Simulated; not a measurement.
# La6Ga2, PBEsol: a self-consistent calculation at fixed positions

Program: an electronic-structure code (development build), plane waves with its own PAW datasets. The cell is strained, with displaced atoms. It was generated, and needn't be a real material.

## Input

Lengths are in Å, energies in eV and positions fractional. Keys for the starting density, mixing and convergence are left out.

```yaml
crystal:
  lattice:
    - [11.31822, 0.125505, 0.096804]
    - [0.062753, 5.63031, -0.016279]
    - [0.048402, -0.016279, 5.706324]
  atoms:
    - { symbol: La, position: [0.021195, 0.474073, 0.545809] }
    - { symbol: La, position: [0.558748, 0.544967, 0.458707] }
    - { symbol: La, position: [0.232774, 0.041412, 0.509668] }
    - { symbol: La, position: [0.798355, 0.967225, 0.493803] }
    - { symbol: La, position: [0.313761, 0.384316, 0.987368] }
    - { symbol: La, position: [0.750185, 0.657075, 0.97606] }
    - { symbol: Ga, position: [0.026555, 0.897597, 0.078847] }
    - { symbol: Ga, position: [0.544672, 0.920148, 0.993722] }
kpoints:
  mp_grid: { grid: [2, 3, 3], shift: [0.0, 0.5, 0.0] }
magnetization:
  spin_polarized: false
scf:
  occupations: { method: gaussian, width: 0.0439 }
  lower_state_search: "off"
hamiltonian:
  pseudopotentials: { kind: paw }
  xc: pbesol
basis:
  ecutwfc: 420
```

## Result

- Free energy: -44450.1133 eV per cell, -5556.2642 eV per atom (its zero depends on the PAW datasets)
- Energy extrapolated to zero smearing: -44450.1039 eV per cell
- Valence electrons: 92
- k-points at the start of the run: 10
- Spin: not polarised

Electrons near each atom are the smooth valence density's integral over a sphere (radii in Å: La 1.40, Ga 1.40). The spheres may overlap, only waves up to 11 Å⁻¹ are summed, and the values aren't ionic charges.

| Atom | Electrons |
|---|---|
| La 1 | 8.14 |
| La 2 | 8.13 |
| La 3 | 8.17 |
| La 4 | 8.20 |
| La 5 | 8.11 |
| La 6 | 8.29 |
| Ga 7 | 11.62 |
| Ga 8 | 11.78 |

Long-wave Fourier components of the smooth valence density, as its integral over the cell times exp(-iG·r), in electrons:

| h k l | d, Å | Re | Im |
|---|---|---|---|
| 1 0 0 | 11.315 | 1.11 | 4.13 |
| 0 0 1 | 5.706 | 6.44 | -2.85 |
| 2 0 0 | 5.657 | 6.50 | -8.93 |
| 0 1 0 | 5.629 | 9.20 | 14.5 |
| 1 0 1 | 5.130 | -7.24 | -1.43 |
| 1 1 0 | 5.085 | -11.6 | 0.93 |
| 1 0 -1 | 5.060 | -7.36 | 2.88 |
| 1 -1 0 | 4.996 | 19.0 | -0.01 |
| 2 0 1 | 4.052 | 6.50 | -6.44 |
| 2 1 0 | 4.036 | 9.39 | 5.27 |
| 0 1 -1 | 4.019 | 5.44 | 15.6 |
| 0 1 1 | 3.995 | 11.8 | 6.60 |
| 2 0 -1 | 3.983 | 10.7 | 3.97 |
| 2 -1 0 | 3.947 | -5.07 | -12.0 |

This state isn't known to be the ground state.
